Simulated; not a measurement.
# CN2SnOH4, PBE: a self-consistent calculation at fixed positions

Program: an electronic-structure code (development build), plane waves with its own PAW datasets. The system is an isolated atom, molecule or cluster in a periodic box.

## Input

Lengths are in Å, energies in eV and positions fractional. Keys for the starting density, mixing and convergence are left out.

```yaml
crystal:
  lattice:
    - [12.327064, 0.0, 0.0]
    - [0.0, 12.701751, 0.0]
    - [0.0, 0.0, 10.808168]
  atoms:
    - { symbol: C, position: [0.413208993, 0.373575237, 0.447095218], spin: 1.0 }
    - { symbol: "N", position: [0.472490462, 0.39814066, 0.559910856] }
    - { symbol: "N", position: [0.59041508, 0.386079317, 0.536629278] }
    - { symbol: Sn, position: [0.66893347, 0.507008092, 0.536838026], spin: 1.0 }
    - { symbol: O, position: [0.602634044, 0.648064092, 0.581558254] }
    - { symbol: H, position: [0.33106653, 0.380739793, 0.472680701] }
    - { symbol: H, position: [0.441058711, 0.441113093, 0.382928468] }
    - { symbol: H, position: [0.461997745, 0.324972236, 0.617071532] }
    - { symbol: H, position: [0.573890308, 0.675027764, 0.503916769] }
kpoints:
  mp_grid: { grid: [1, 1, 1], shift: [0.0, 0.0, 0.0] }
magnetization:
  spin_polarized: true
scf:
  occupations: { method: fermi_dirac }
hamiltonian:
  pseudopotentials: { kind: paw }
  xc: pbe
basis:
  ecutwfc: 420
```

## Result

- Free energy: -7667.6304 eV per cell, -851.9589 eV per atom (its zero depends on the PAW datasets)
- Energy extrapolated to zero smearing: -7667.6107 eV per cell
- Valence electrons: 38
- k-points at the start of the run: 1
- Spin: collinear
- Total spin moment of the cell: about 0.0 μB

Electrons near each atom are the smooth valence density's integral over a sphere (radii in Å: C 1.06, N 1.02, Sn 1.40, O 0.95, H 0.66). The spheres may overlap, only waves up to 11 Å⁻¹ are summed, and the values aren't ionic charges. The spin moments are the program's own, from other spheres that don't overlap.

| Atom | Electrons | Spin moment, μB |
|---|---|---|
| C 1 | 4.30 | 0.11 |
| N 2 | 5.25 | 0.00 |
| N 3 | 5.04 | -0.17 |
| Sn 4 | 12.68 | -0.02 |
| O 5 | 5.79 | -0.02 |
| H 6 | 0.92 | 0.01 |
| H 7 | 0.79 | 0.00 |
| H 8 | 0.78 | 0.00 |
| H 9 | 1.04 | 0.00 |

Long-wave Fourier components of the smooth valence density, as its integral over the cell times exp(-iG·r), in electrons:

| h k l | d, Å | Re | Im |
|---|---|---|---|
| 0 1 0 | 12.702 | -29.7 | -4.48 |
| 1 0 0 | 12.327 | -26.6 | 14.2 |
| 0 0 1 | 10.808 | -34.2 | 7.52 |
| 1 1 0 | 8.846 | 15.3 | -8.08 |
| 1 -1 0 | 8.846 | 24.7 | -16.8 |
| 0 1 1 | 8.231 | 25.3 | -1.43 |
| 0 1 -1 | 8.231 | 28.5 | 9.85 |
| 1 0 1 | 8.127 | 18.3 | -18.4 |
| 1 0 -1 | 8.127 | 29.3 | -7.77 |
| 1 1 1 | 6.846 | -8.71 | 10.5 |
| 1 1 -1 | 6.846 | -19.2 | 4.56 |
| 1 -1 1 | 6.846 | -18.6 | 20.2 |
| 1 -1 -1 | 6.846 | -25.4 | 11.0 |
| 0 2 0 | 6.351 | 11.8 | 7.40 |

This state isn't known to be the ground state.
